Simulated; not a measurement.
# RuTi, a composed functional: a self-consistent calculation at fixed positions

Program: an electronic-structure code (development build), plane waves with its own PAW datasets. The cell is a known structure type with other elements put in, at an estimated volume. It was generated, and needn't be a real material.

## Input

Lengths are in Å, energies in eV and positions fractional. Keys for the starting density, mixing and convergence are left out.

```yaml
crystal:
  lattice:
    - [3.132095, 0.0, 0.0]
    - [0.0, 3.132095, 0.0]
    - [0.0, 0.0, 3.132095]
  atoms:
    - { symbol: Ru, position: [0.5, 0.5, 0.5] }
    - { symbol: Ti, position: [0.0, 0.0, 0.0] }
kpoints:
  mp_grid: { grid: [6, 6, 6], shift: [0.5, 0.5, 0.5] }
magnetization:
  spin_polarized: false
scf:
  occupations: { method: fermi_dirac }
  lower_state_search: "off"
hamiltonian:
  pseudopotentials: { kind: paw }
  xc: { exchange: { rpbe: 0.73, b88: 0.27 }, correlation: lyp }
basis:
  ecutwfc: 420
```

## Result

- Free energy: -8392.3152 eV per cell, -4196.1576 eV per atom (its zero depends on the PAW datasets)
- Energy extrapolated to zero smearing: -8392.2996 eV per cell
- Valence electrons: 28
- k-points at the start of the run: 10
- Spin: not polarised

Electrons near each atom are the smooth valence density's integral over a sphere (radii in Å: Ru 1.40, Ti 1.40). The spheres may overlap, only waves up to 11 Å⁻¹ are summed, and the values aren't ionic charges.

| Atom | Electrons |
|---|---|
| Ru 1 | 15.22 |
| Ti 2 | 11.05 |

Long-wave Fourier components of the smooth valence density, as its integral over the cell times exp(-iG·r), in electrons:

| h k l | d, Å | Re | Im |
|---|---|---|---|
| 0 0 1 | 3.132 | -2.52 | 0.00 |
| 0 1 0 | 3.132 | -2.52 | 0.00 |
| 1 0 0 | 3.132 | -2.52 | 0.00 |
| 0 1 1 | 2.215 | 12.2 | 0.00 |
| 0 1 -1 | 2.215 | 12.2 | 0.00 |
| 1 0 1 | 2.215 | 12.2 | 0.00 |
| 1 0 -1 | 2.215 | 12.2 | 0.00 |
| 1 1 0 | 2.215 | 12.2 | 0.00 |
| 1 -1 0 | 2.215 | 12.2 | 0.00 |
| 1 1 1 | 1.808 | -0.58 | 0.00 |
| 1 1 -1 | 1.808 | -0.58 | 0.00 |
| 1 -1 1 | 1.808 | -0.58 | 0.00 |
| 1 -1 -1 | 1.808 | -0.58 | 0.00 |
| 0 0 2 | 1.566 | 6.68 | 0.00 |

This state isn't known to be the ground state.
